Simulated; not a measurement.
# Cu2F2, r2SCAN +U: a self-consistent calculation at fixed positions

Program: an electronic-structure code (development build), plane waves with its own PAW datasets. The cell matches entry 9008843 of the Crystallography Open Database, at 1.046 times its volume per atom.

## Input

Lengths are in Å, energies in eV and positions fractional. Keys for the starting density, mixing and convergence are left out.

```yaml
crystal:
  lattice:
    - [0.0, 2.15972941, 2.15972941]
    - [2.15972941, 0.0, 2.15972941]
    - [4.31945882, 4.31945882, 0.0]
  atoms:
    - { symbol: Cu, position: [0.0, 0.0, 0.0] }
    - { symbol: Cu, position: [0.0, 0.0, 0.5] }
    - { symbol: F, position: [0.25, 0.25, 0.125] }
    - { symbol: F, position: [0.25, 0.25, 0.625] }
kpoints:
  mp_grid: { grid: [7, 7, 4], shift: [0.0, 0.0, 0.0] }
magnetization:
  spin_polarized: false
scf:
  occupations: { method: fermi_dirac, width: 0.0267 }
hamiltonian:
  pseudopotentials: { kind: paw }
  xc: r2scan
  hubbard:
    projectors: all-electron-ortho-atomic
    sites: [{ species: Cu, l: d, u_eff: 3.0 }]
basis:
  ecutwfc: 500
```

## Result

- Free energy: -14877.9061 eV per cell, -3719.4765 eV per atom (its zero depends on the PAW datasets)
- Energy extrapolated to zero smearing: -14877.9055 eV per cell
- Valence electrons: 52
- k-points at the start of the run: 60
- Spin: not polarised

Electrons near each atom are the smooth valence density's integral over a sphere (radii in Å: Cu 1.40, F 0.96). The spheres may overlap, only waves up to 11 Å⁻¹ are summed, and the values aren't ionic charges.

| Atom | Electrons |
|---|---|
| Cu 1 | 19.62 |
| Cu 2 | 19.62 |
| F 3 | 6.89 |
| F 4 | 6.89 |

Eigenvalues of the Hubbard occupation matrices (for one spin):

- Cu 1 3d: 0.98 0.98 0.98 1.00 1.00
- Cu 2 3d: 0.98 0.98 0.98 1.00 1.00

Long-wave Fourier components of the smooth valence density, as its integral over the cell times exp(-iG·r), in electrons:

| h k l | d, Å | Re | Im |
|---|---|---|---|
| 0 0 2 | 2.494 | 26.8 | -9.69 |
| 0 1 0 | 2.494 | 26.8 | -9.69 |
| 1 0 0 | 2.494 | 26.8 | -9.69 |
| 1 1 2 | 2.494 | 26.8 | 9.69 |
| 0 1 2 | 2.160 | 15.8 | 0.00 |
| 1 0 2 | 2.160 | 15.8 | 0.00 |
| 1 1 0 | 2.160 | 15.8 | 0.00 |
| 1 2 2 | 1.527 | 23.4 | 0.00 |
| 2 1 2 | 1.527 | 23.4 | 0.00 |
| 0 1 -2 | 1.527 | 23.4 | 0.00 |
| 1 0 -2 | 1.527 | 23.4 | 0.00 |
| 1 1 4 | 1.527 | 23.4 | 0.00 |
| 1 -1 0 | 1.527 | 23.4 | 0.00 |
| 0 1 4 | 1.302 | 14.5 | 4.09 |

This state isn't known to be the ground state.
